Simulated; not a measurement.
# Hf2C2, a composed functional: a self-consistent calculation at fixed positions

Program: an electronic-structure code (development build), plane waves with its own PAW datasets. The cell is strained, with displaced atoms. It was generated, and needn't be a real material.

## Input

Lengths are in Å, energies in eV and positions fractional. Keys for the starting density, mixing and convergence are left out.

```yaml
crystal:
  lattice:
    - [-2.223178, 4.709775, 2.377532]
    - [2.285245, 0.033179, 2.373242]
    - [2.212933, 2.29702, 0.105491]
  atoms:
    - { symbol: Hf, position: [0.995169, 0.953606, 0.032447] }
    - { symbol: Hf, position: [0.512352, 0.527484, 0.98255] }
    - { symbol: C, position: [0.249526, 0.707073, 0.57182] }
    - { symbol: C, position: [0.763076, 0.244328, 0.524967] }
kpoints:
  mp_grid: { grid: [4, 6, 7], shift: [0.0, 0.0, 0.0] }
magnetization:
  spin_polarized: false
scf:
  occupations: { method: tetrahedron }
  lower_state_search: "off"
hamiltonian:
  pseudopotentials: { kind: paw }
  xc: { exchange: slater, correlation: lda }
basis:
  ecutwfc: 420
```

## Result

- Free energy: -31443.2205 eV per cell, -7860.8051 eV per atom (its zero depends on the PAW datasets)
- Valence electrons: 60
- k-points at the start of the run: 86
- Spin: not polarised

Electrons near each atom are the smooth valence density's integral over a sphere (radii in Å: Hf 1.40, C 1.06). The spheres may overlap, only waves up to 11 Å⁻¹ are summed, and the values aren't ionic charges.

| Atom | Electrons |
|---|---|
| Hf 1 | 24.52 |
| Hf 2 | 24.43 |
| C 3 | 3.91 |
| C 4 | 4.01 |

Long-wave Fourier components of the smooth valence density, as its integral over the cell times exp(-iG·r), in electrons:

| h k l | d, Å | Re | Im |
|---|---|---|---|
| 1 0 0 | 5.316 | 0.36 | 2.41 |
| 0 1 0 | 2.791 | -0.98 | 7.55 |
| 0 1 1 | 2.740 | -0.16 | 2.51 |
| 1 0 1 | 2.722 | 0.21 | -3.52 |
| 1 1 1 | 2.707 | 27.9 | 0.48 |
| 1 -1 0 | 2.659 | 27.2 | -1.80 |
| 2 0 0 | 2.658 | 27.5 | -1.16 |
| 0 0 1 | 2.547 | 26.7 | -0.23 |
| 1 1 0 | 2.318 | 30.6 | 1.36 |
| 2 0 1 | 2.316 | 31.4 | -3.99 |
| 1 -1 -1 | 2.232 | 30.4 | -0.60 |
| 2 1 1 | 2.180 | 0.03 | 4.90 |
| 2 -1 0 | 2.107 | -0.26 | -3.23 |
| 1 0 -1 | 2.024 | -0.59 | 5.01 |

This state isn't known to be the ground state.
